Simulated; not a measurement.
# Si2Eu, PBE: a self-consistent calculation at fixed positions

Program: an electronic-structure code (development build), plane waves with its own PAW datasets. The cell is a slab in vacuum. It was generated, and needn't be a real material.

## Input

Lengths are in Å, energies in eV and positions fractional. Keys for the starting density, mixing and convergence are left out.

```yaml
crystal:
  lattice:
    - [4.033712, 0.0, 0.0]
    - [2.019912, 3.488157, 0.0]
    - [0.0, 0.0, 16.314592]
  atoms:
    - { symbol: Si, position: [0.311762, 0.324119, 0.061645] }
    - { symbol: Si, position: [0.665974, 0.677956, 0.0679] }
    - { symbol: Eu, position: [0.992306, 0.019532, 0.198091] }
kpoints:
  mp_grid: { grid: [5, 5, 1], shift: [0.0, 0.5, 0.0] }
magnetization:
  spin_polarized: true
scf:
  occupations: { method: gaussian, width: 0.0741 }
hamiltonian:
  pseudopotentials: { kind: paw }
  xc: pbe
basis:
  ecutwfc: 420
```

## Result

- Free energy: -10037.4150 eV per cell, -3345.8050 eV per atom (its zero depends on the PAW datasets)
- Energy extrapolated to zero smearing: -10037.4127 eV per cell
- Valence electrons: 25
- k-points at the start of the run: 13
- Spin: collinear
- Total spin moment of the cell: about 7.3 μB

Electrons near each atom are the smooth valence density's integral over a sphere (radii in Å: Si 1.40, Eu 1.40). The spheres may overlap, only waves up to 11 Å⁻¹ are summed, and the values aren't ionic charges. The spin moments are the program's own, from other spheres that don't overlap.

| Atom | Electrons | Spin moment, μB |
|---|---|---|
| Si 1 | 3.47 | 0.00 |
| Si 2 | 3.49 | 0.00 |
| Eu 3 | 14.81 | 6.84 |

Long-wave Fourier components of the smooth valence density, as its integral over the cell times exp(-iG·r), in electrons:

| h k l | d, Å | Re | Im |
|---|---|---|---|
| 0 0 1 | 16.315 | 12.4 | -18.7 |
| 0 0 2 | 8.157 | -7.58 | -14.3 |
| 0 0 3 | 5.438 | -9.79 | 2.58 |
| 0 0 4 | 4.079 | 2.76 | 7.94 |
| 1 1 0 | 3.493 | 8.93 | -0.94 |
| 1 0 0 | 3.491 | 9.50 | 0.43 |
| 0 1 0 | 3.488 | 9.39 | -1.32 |
| 1 1 1 | 3.416 | 0.93 | -9.71 |
| 1 1 -1 | 3.416 | 2.64 | 9.02 |
| 1 0 1 | 3.413 | 2.78 | -9.53 |
| 1 0 -1 | 3.413 | 1.77 | 9.65 |
| 0 1 1 | 3.411 | 1.03 | -9.95 |
| 0 1 -1 | 3.411 | 3.40 | 9.07 |
| 0 0 5 | 3.263 | 9.32 | -1.48 |

This state isn't known to be the ground state.
